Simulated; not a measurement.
# Br2YbBaH2, r2SCAN +U: a self-consistent calculation at fixed positions

Program: an electronic-structure code (development build), plane waves with its own PAW datasets. The cell is a crystal's, with a point defect. It was generated, and needn't be a real material.

## Input

Lengths are in Å, energies in eV and positions fractional. Keys for the starting density, mixing and convergence are left out.

```yaml
crystal:
  lattice:
    - [4.317932, -0.09263, -0.059477]
    - [-0.09263, 4.264277, 0.067871]
    - [-0.096985, 0.110672, 7.037573]
  atoms:
    - { symbol: Br, position: [0.252712, 0.257489, 0.654873] }
    - { symbol: Br, position: [0.740957, 0.741524, 0.349797] }
    - { symbol: Yb, position: [0.254859, 0.231941, 0.176657] }
    - { symbol: Ba, position: [0.763225, 0.746368, 0.798094] }
    - { symbol: H, position: [0.749471, 0.260461, 0.994162] }
    - { symbol: H, position: [0.261809, 0.748608, 0.988373] }
kpoints:
  mp_grid: { grid: [4, 4, 3], shift: [0.0, 0.0, 0.0] }
magnetization:
  spin_polarized: true
scf:
  occupations: { method: fermi_dirac }
hamiltonian:
  pseudopotentials: { kind: paw }
  xc: r2scan
  hubbard: { projectors: atomic, sites: [{ species: Yb, l: f, u_eff: 4.2 }] }
basis:
  ecutwfc: 500
```

## Result

- Free energy: -25396.5375 eV per cell, -4232.7562 eV per atom (its zero depends on the PAW datasets)
- Energy extrapolated to zero smearing: -25396.5375 eV per cell
- Valence electrons: 50
- k-points at the start of the run: 26
- Spin: collinear, with every site's spin moment under 0.01 μB

Electrons near each atom are the smooth valence density's integral over a sphere (radii in Å: Br 1.40, Yb 1.40, Ba 1.40, H 0.66). The spheres may overlap, only waves up to 11 Å⁻¹ are summed, and the values aren't ionic charges.

| Atom | Electrons |
|---|---|
| Br 1 | 6.19 |
| Br 2 | 6.15 |
| Yb 3 | 21.97 |
| Ba 4 | 7.41 |
| H 5 | 0.66 |
| H 6 | 0.66 |

Eigenvalues of the Hubbard occupation matrices (spin up; spin down):

- Yb 3 4f: 1.00 1.00 1.00 1.00 1.00 1.00 1.00; 1.00 1.00 1.00 1.00 1.00 1.00 1.00

Long-wave Fourier components of the smooth valence density, as its integral over the cell times exp(-iG·r), in electrons:

| h k l | d, Å | Re | Im |
|---|---|---|---|
| 0 0 1 | 7.033 | 7.24 | -11.9 |
| 1 0 0 | 4.314 | -0.55 | -13.8 |
| 0 1 0 | 4.260 | 1.54 | -13.7 |
| 1 0 -1 | 3.721 | 14.4 | -7.87 |
| 0 1 1 | 3.694 | -13.3 | -8.75 |
| 1 0 1 | 3.634 | -14.3 | -5.82 |
| 0 1 -1 | 3.595 | 15.3 | -4.82 |
| 0 0 2 | 3.517 | -15.2 | -11.6 |
| 1 -1 0 | 3.098 | 24.8 | -2.68 |
| 1 1 0 | 2.969 | -23.8 | -1.39 |
| 1 -1 -1 | 2.879 | 5.19 | 10.2 |
| 1 -1 1 | 2.792 | 1.62 | -12.4 |
| 1 0 -2 | 2.762 | 18.9 | 6.88 |
| 0 1 2 | 2.754 | -19.7 | 5.75 |

This state isn't known to be the ground state.
